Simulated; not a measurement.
# Nb4Si2Ce3, r2SCAN: a self-consistent calculation at fixed positions

Program: an electronic-structure code (development build), plane waves with its own PAW datasets. The cell is a known structure type with other elements put in, at an estimated volume. It was generated, and needn't be a real material.

## Input

Lengths are in Å, energies in eV and positions fractional. Keys for the starting density, mixing and convergence are left out.

```yaml
crystal:
  lattice:
    - [3.634597, 6.295303, 0.0]
    - [-3.634597, 6.295303, 0.0]
    - [0.0, 0.0, 4.540395]
  atoms:
    - { symbol: Nb, position: [0.0, 0.0, 0.5] }
    - { symbol: Nb, position: [0.249, 0.751, 0.0] }
    - { symbol: Nb, position: [0.751, 0.0, 0.0] }
    - { symbol: Nb, position: [0.0, 0.249, 0.0] }
    - { symbol: Si, position: [0.3333, 0.3334, 0.0] }
    - { symbol: Si, position: [0.6667, 0.6666, 0.0] }
    - { symbol: Ce, position: [0.58, 0.42, 0.5] }
    - { symbol: Ce, position: [0.42, 0.0, 0.5] }
    - { symbol: Ce, position: [0.0, 0.58, 0.5] }
kpoints:
  mp_grid: { grid: [3, 3, 4], shift: [0.0, 0.0, 0.5] }
magnetization:
  spin_polarized: false
scf:
  occupations: { method: fermi_dirac }
  lower_state_search: standard
hamiltonian:
  pseudopotentials: { kind: paw }
  xc: r2scan
basis:
  ecutwfc: 500
```

## Result

- Free energy: -39302.5710 eV per cell, -4366.9523 eV per atom (its zero depends on the PAW datasets)
- Energy extrapolated to zero smearing: -39302.2272 eV per cell
- Valence electrons: 96
- k-points at the start of the run: 8
- Spin: not polarised

Electrons near each atom are the smooth valence density's integral over a sphere (radii in Å: Nb 1.40, Si 1.40, Ce 1.40). The spheres may overlap, only waves up to 11 Å⁻¹ are summed, and the values aren't ionic charges.

| Atom | Electrons |
|---|---|
| Nb 1 | 11.43 |
| Nb 2 | 11.21 |
| Nb 3 | 11.21 |
| Nb 4 | 11.21 |
| Si 5 | 3.41 |
| Si 6 | 3.41 |
| Ce 7 | 9.34 |
| Ce 8 | 9.34 |
| Ce 9 | 9.34 |

Long-wave Fourier components of the smooth valence density, as its integral over the cell times exp(-iG·r), in electrons:

| h k l | d, Å | Re | Im |
|---|---|---|---|
| 0 1 0 | 6.295 | 12.1 | 0.00 |
| 1 1 0 | 6.295 | 12.1 | 0.00 |
| 1 0 0 | 6.295 | 12.1 | 0.00 |
| 0 0 1 | 4.540 | 1.04 | 0.00 |
| 0 1 1 | 3.683 | 2.88 | 0.00 |
| 0 1 -1 | 3.683 | 2.88 | 0.00 |
| 1 1 1 | 3.683 | 2.89 | 0.00 |
| 1 1 -1 | 3.683 | 2.89 | 0.00 |
| 1 0 1 | 3.683 | 2.89 | 0.00 |
| 1 0 -1 | 3.683 | 2.89 | 0.00 |
| 1 2 0 | 3.635 | -3.68 | 5.31 |
| 1 -1 0 | 3.635 | -3.68 | 5.31 |
| 2 1 0 | 3.635 | -3.68 | -5.31 |
| 0 2 0 | 3.148 | 8.91 | 0.00 |

This state isn't known to be the ground state.
